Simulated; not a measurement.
# Pt4Si4Sr2, a composed functional: a self-consistent calculation at fixed positions

Program: an electronic-structure code (development build), plane waves with its own PAW datasets. The cell is a known structure type with other elements put in, then strained and with its atoms displaced. It was generated, and needn't be a real material.

## Input

Lengths are in Å, energies in eV and positions fractional. Keys for the starting density, mixing and convergence are left out.

```yaml
crystal:
  lattice:
    - [3.327773, 2.739013, 0.001065]
    - [3.328084, -2.739391, 0.000694]
    - [-0.003067, -0.000786, -11.602922]
  atoms:
    - { symbol: Pt, position: [0.181904, 0.207426, 0.997059] }
    - { symbol: Pt, position: [0.803302, 0.784638, 0.500241] }
    - { symbol: Pt, position: [0.796491, 0.78163, 0.995778] }
    - { symbol: Pt, position: [0.198426, 0.195643, 0.490641] }
    - { symbol: Si, position: [0.324446, 0.676545, 0.427562] }
    - { symbol: Si, position: [0.701229, 0.314782, 0.927933] }
    - { symbol: Si, position: [0.678549, 0.325039, 0.567493] }
    - { symbol: Si, position: [0.308247, 0.689609, 0.075312] }
    - { symbol: Sr, position: [0.208058, 0.784372, 0.748687] }
    - { symbol: Sr, position: [0.811732, 0.195755, 0.254221] }
kpoints:
  mp_grid: { grid: [4, 4, 2], shift: [0.0, 0.0, 0.5] }
magnetization:
  spin_polarized: false
scf:
  occupations: { method: fermi_dirac, width: 0.0646 }
  lower_state_search: "off"
hamiltonian:
  pseudopotentials: { kind: paw }
  xc: { exchange: { b88: 0.79, rpbe: 0.21 }, correlation: lyp }
basis:
  ecutwfc: 420
```

## Result

- Free energy: -59848.7729 eV per cell, -5984.8773 eV per atom (its zero depends on the PAW datasets)
- Energy extrapolated to zero smearing: -59848.7422 eV per cell
- Valence electrons: 108
- k-points at the start of the run: 16
- Spin: not polarised

Electrons near each atom are the smooth valence density's integral over a sphere (radii in Å: Pt 1.40, Si 1.40, Sr 1.40). The spheres may overlap, only waves up to 11 Å⁻¹ are summed, and the values aren't ionic charges.

| Atom | Electrons |
|---|---|
| Pt 1 | 17.46 |
| Pt 2 | 17.47 |
| Pt 3 | 17.47 |
| Pt 4 | 17.45 |
| Si 5 | 4.07 |
| Si 6 | 4.18 |
| Si 7 | 3.99 |
| Si 8 | 3.86 |
| Sr 9 | 7.99 |
| Sr 10 | 8.00 |

Long-wave Fourier components of the smooth valence density, as its integral over the cell times exp(-iG·r), in electrons:

| h k l | d, Å | Re | Im |
|---|---|---|---|
| 0 0 1 | 11.603 | -0.37 | -0.38 |
| 0 0 2 | 5.801 | 54.0 | 3.52 |
| 0 1 0 | 4.230 | 13.9 | 0.93 |
| 1 0 0 | 4.230 | 19.4 | 0.42 |
| 0 1 -1 | 3.974 | 8.33 | 0.70 |
| 1 0 -1 | 3.974 | -6.21 | 1.24 |
| 0 1 1 | 3.974 | -10.3 | -1.00 |
| 1 0 1 | 3.973 | 8.43 | -0.09 |
| 0 0 3 | 3.868 | 0.52 | -0.53 |
| 1 0 -2 | 3.418 | 10.9 | 0.03 |
| 0 1 -2 | 3.418 | 6.15 | -0.37 |
| 0 1 2 | 3.418 | 9.53 | 1.17 |
| 1 0 2 | 3.417 | 12.3 | 1.92 |
| 1 1 0 | 3.328 | -22.9 | -3.34 |

This state isn't known to be the ground state.
